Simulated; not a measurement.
# Pd2Si2La, r2SCAN0: a self-consistent calculation at fixed positions

Program: an electronic-structure code (development build), plane waves with its own PAW datasets. The cell is strained, with displaced atoms. It was generated, and needn't be a real material.

## Input

Lengths are in Å, energies in eV and positions fractional. Keys for the starting density, mixing and convergence are left out.

```yaml
crystal:
  lattice:
    - [0.06726, 4.183048, -0.053096]
    - [4.32329, 0.06726, 0.024737]
    - [2.166659, 2.186576, -4.887536]
  atoms:
    - { symbol: Pd, position: [0.777929, 0.313263, 0.409176] }
    - { symbol: Pd, position: [0.260144, 0.69986, 0.507089] }
    - { symbol: Si, position: [0.344794, 0.383947, 0.334574] }
    - { symbol: Si, position: [0.626009, 0.566952, 0.776428] }
    - { symbol: La, position: [0.013145, 0.051948, 0.93595] }
kpoints:
  mp_grid: { grid: [3, 3, 3], shift: [0, 0, 0] }
magnetization:
  spin_polarized: false
scf:
  occupations: { method: fermi_dirac, width: 0.1036 }
hamiltonian:
  pseudopotentials: { kind: paw }
  xc: r2scan0
basis:
  ecutwfc: 500
```

## Result

The hybrid ran on the mesh above. Its free energy and density were then corrected to a 5×5×4 mesh, by adding the change that an r2SCAN run showed between the two meshes.

- Free energy: -21512.4223 eV per cell, -4302.4845 eV per atom (its zero depends on the PAW datasets)
- Valence electrons: 55
- k-points at the start of the run: 14
- Spin: not polarised

Electrons near each atom are the smooth valence density's integral over a sphere (radii in Å: Pd 1.40, Si 1.40, La 1.40). The spheres may overlap, only waves up to 11 Å⁻¹ are summed, and the values aren't ionic charges.

| Atom | Electrons |
|---|---|
| Pd 1 | 17.91 |
| Pd 2 | 17.98 |
| Si 3 | 5.31 |
| Si 4 | 3.46 |
| La 5 | 8.28 |

Long-wave Fourier components of the smooth valence density, as the integral over the cell of the density times exp(-iG·r), in electrons:

| h k l | d, Å | Re | Im |
|---|---|---|---|
| 0 0 1 | 4.872 | -22.1 | -4.34 |
| 0 1 0 | 3.968 | -7.45 | -2.08 |
| 0 1 1 | 3.933 | 5.72 | 1.04 |
| 1 0 1 | 3.878 | 9.93 | 3.38 |
| 1 0 0 | 3.807 | 4.80 | -0.79 |
| 1 1 1 | 3.054 | -17.3 | -2.75 |
| 1 -1 0 | 2.958 | -16.4 | 2.53 |
| 0 1 -1 | 2.612 | 15.1 | -5.42 |
| 1 1 2 | 2.599 | 21.0 | 8.74 |
| 1 0 2 | 2.597 | -6.97 | -3.11 |
| 0 1 2 | 2.581 | 8.22 | 3.16 |
| 1 1 0 | 2.576 | 21.2 | -3.97 |
| 1 -1 1 | 2.559 | 18.7 | 4.56 |
| 1 0 -1 | 2.534 | -3.26 | 1.86 |

This state isn't known to be the ground state.
